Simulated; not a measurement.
# Pd3Hg3, PBE: a self-consistent calculation at fixed positions

Program: an electronic-structure code (development build), plane waves with its own PAW datasets. The cell is disordered. It was generated, and needn't be a real material.

## Input

Lengths are in Å, energies in eV and positions fractional. Keys for the starting density, mixing and convergence are left out.

```yaml
crystal:
  lattice:
    - [5.286953, -0.407474, -0.47229]
    - [0.31685, 4.413597, -0.522719]
    - [-1.135128, -0.932714, 4.39592]
  atoms:
    - { symbol: Pd, position: [0.217347, 0.794824, 0.668823] }
    - { symbol: Pd, position: [0.127528, 0.058467, 0.22542] }
    - { symbol: Pd, position: [0.615042, 0.025922, 0.210218] }
    - { symbol: Hg, position: [0.738677, 0.823417, 0.690227] }
    - { symbol: Hg, position: [0.521136, 0.361504, 0.768146] }
    - { symbol: Hg, position: [0.021811, 0.43127, 0.893726] }
kpoints:
  mp_grid: { grid: [4, 4, 4], shift: [0.5, 0.0, 0.5] }
magnetization:
  spin_polarized: false
scf:
  occupations: { method: fermi_dirac }
  lower_state_search: "off"
hamiltonian:
  pseudopotentials: { kind: paw }
  xc: pbe
basis:
  ecutwfc: 420
```

## Result

- Free energy: -62355.1733 eV per cell, -10392.5289 eV per atom (its zero depends on the PAW datasets)
- Energy extrapolated to zero smearing: -62355.1347 eV per cell
- Valence electrons: 114
- k-points at the start of the run: 32
- Spin: not polarised

Electrons near each atom are the smooth valence density's integral over a sphere (radii in Å: Pd 1.40, Hg 1.40). The spheres may overlap, only waves up to 11 Å⁻¹ are summed, and the values aren't ionic charges.

| Atom | Electrons |
|---|---|
| Pd 1 | 17.60 |
| Pd 2 | 17.60 |
| Pd 3 | 17.51 |
| Hg 4 | 19.17 |
| Hg 5 | 19.05 |
| Hg 6 | 18.98 |

Long-wave Fourier components of the smooth valence density, as its integral over the cell times exp(-iG·r), in electrons:

| h k l | d, Å | Re | Im |
|---|---|---|---|
| 1 0 0 | 5.028 | 1.10 | 0.69 |
| 0 1 0 | 4.184 | 14.2 | 1.85 |
| 0 0 1 | 4.136 | 6.95 | 23.6 |
| 1 0 -1 | 3.880 | 11.5 | 3.99 |
| 0 1 -1 | 3.630 | 5.07 | 14.9 |
| 1 -1 0 | 3.402 | -2.89 | -1.76 |
| 1 1 -1 | 3.260 | 0.76 | -6.89 |
| 1 1 0 | 3.058 | -5.51 | 6.99 |
| 1 0 1 | 2.778 | 3.36 | -2.25 |
| 1 -1 1 | 2.704 | -0.75 | 4.90 |
| 1 -1 -1 | 2.557 | -11.6 | 4.33 |
| 2 0 -1 | 2.552 | 28.0 | -1.91 |
| 0 1 1 | 2.538 | -19.1 | -38.3 |
| 2 0 0 | 2.514 | 1.71 | -30.7 |

This state isn't known to be the ground state.
